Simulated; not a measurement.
# Tm4Ge4Zr4, r2SCAN: a self-consistent calculation at fixed positions

Program: an electronic-structure code (development build), plane waves with its own PAW datasets. The cell is a known structure type with other elements put in, at an estimated volume. It was generated, and needn't be a real material.

## Input

Lengths are in Å, energies in eV and positions fractional. Keys for the starting density, mixing and convergence are left out.

```yaml
crystal:
  lattice:
    - [7.196941, 0.0, 0.0]
    - [0.0, 4.205204, 0.0]
    - [0.0, 0.0, 8.264914]
  atoms:
    - { symbol: Tm, position: [0.523, 0.25, 0.322] }
    - { symbol: Tm, position: [0.977, 0.75, 0.822] }
    - { symbol: Tm, position: [0.023, 0.25, 0.178] }
    - { symbol: Tm, position: [0.477, 0.75, 0.678] }
    - { symbol: Ge, position: [0.768, 0.25, 0.624] }
    - { symbol: Ge, position: [0.732, 0.75, 0.124] }
    - { symbol: Ge, position: [0.268, 0.25, 0.876] }
    - { symbol: Ge, position: [0.232, 0.75, 0.376] }
    - { symbol: Zr, position: [0.145, 0.25, 0.562] }
    - { symbol: Zr, position: [0.355, 0.75, 0.062] }
    - { symbol: Zr, position: [0.645, 0.25, 0.938] }
    - { symbol: Zr, position: [0.855, 0.75, 0.438] }
kpoints:
  mp_grid: { grid: [3, 4, 2], shift: [0.0, 0.0, 0.0] }
magnetization:
  spin_polarized: false
scf:
  occupations: { method: fermi_dirac, width: 0.0574 }
  lower_state_search: standard
hamiltonian:
  pseudopotentials: { kind: paw }
  xc: r2scan
basis:
  ecutwfc: 500
```

## Result

- Free energy: -85685.8560 eV per cell, -7140.4880 eV per atom (its zero depends on the PAW datasets)
- Energy extrapolated to zero smearing: -85685.5990 eV per cell
- Valence electrons: 196
- k-points at the start of the run: 12
- Spin: not polarised

Electrons near each atom are the smooth valence density's integral over a sphere (radii in Å: Tm 1.40, Ge 1.40, Zr 1.40). The spheres may overlap, only waves up to 11 Å⁻¹ are summed, and the values aren't ionic charges.

| Atom | Electrons |
|---|---|
| Tm 1 | 21.00 |
| Tm 2 | 21.00 |
| Tm 3 | 21.00 |
| Tm 4 | 21.00 |
| Ge 5 | 13.39 |
| Ge 6 | 13.39 |
| Ge 7 | 13.39 |
| Ge 8 | 13.39 |
| Zr 9 | 10.20 |
| Zr 10 | 10.20 |
| Zr 11 | 10.20 |
| Zr 12 | 10.20 |

Long-wave Fourier components of the smooth valence density, as its integral over the cell times exp(-iG·r), in electrons:

| h k l | d, Å | Re | Im |
|---|---|---|---|
| 1 0 1 | 5.428 | 9.16 | 0.00 |
| 1 0 -1 | 5.428 | 9.16 | 0.00 |
| 0 0 2 | 4.133 | -21.9 | 0.00 |
| 0 1 1 | 3.748 | -21.6 | 0.00 |
| 0 1 -1 | 3.748 | 21.6 | 0.00 |
| 2 0 0 | 3.599 | 17.7 | 0.00 |
| 1 0 2 | 3.584 | 19.1 | 0.00 |
| 1 0 -2 | 3.584 | -19.1 | 0.00 |
| 1 1 1 | 3.324 | -14.1 | 0.00 |
| 1 1 -1 | 3.324 | -14.1 | 0.00 |
| 1 -1 1 | 3.324 | 14.1 | 0.00 |
| 1 -1 -1 | 3.324 | 14.1 | 0.00 |
| 2 0 1 | 3.299 | -13.8 | 0.00 |
| 2 0 -1 | 3.299 | 13.8 | 0.00 |

This state isn't known to be the ground state.
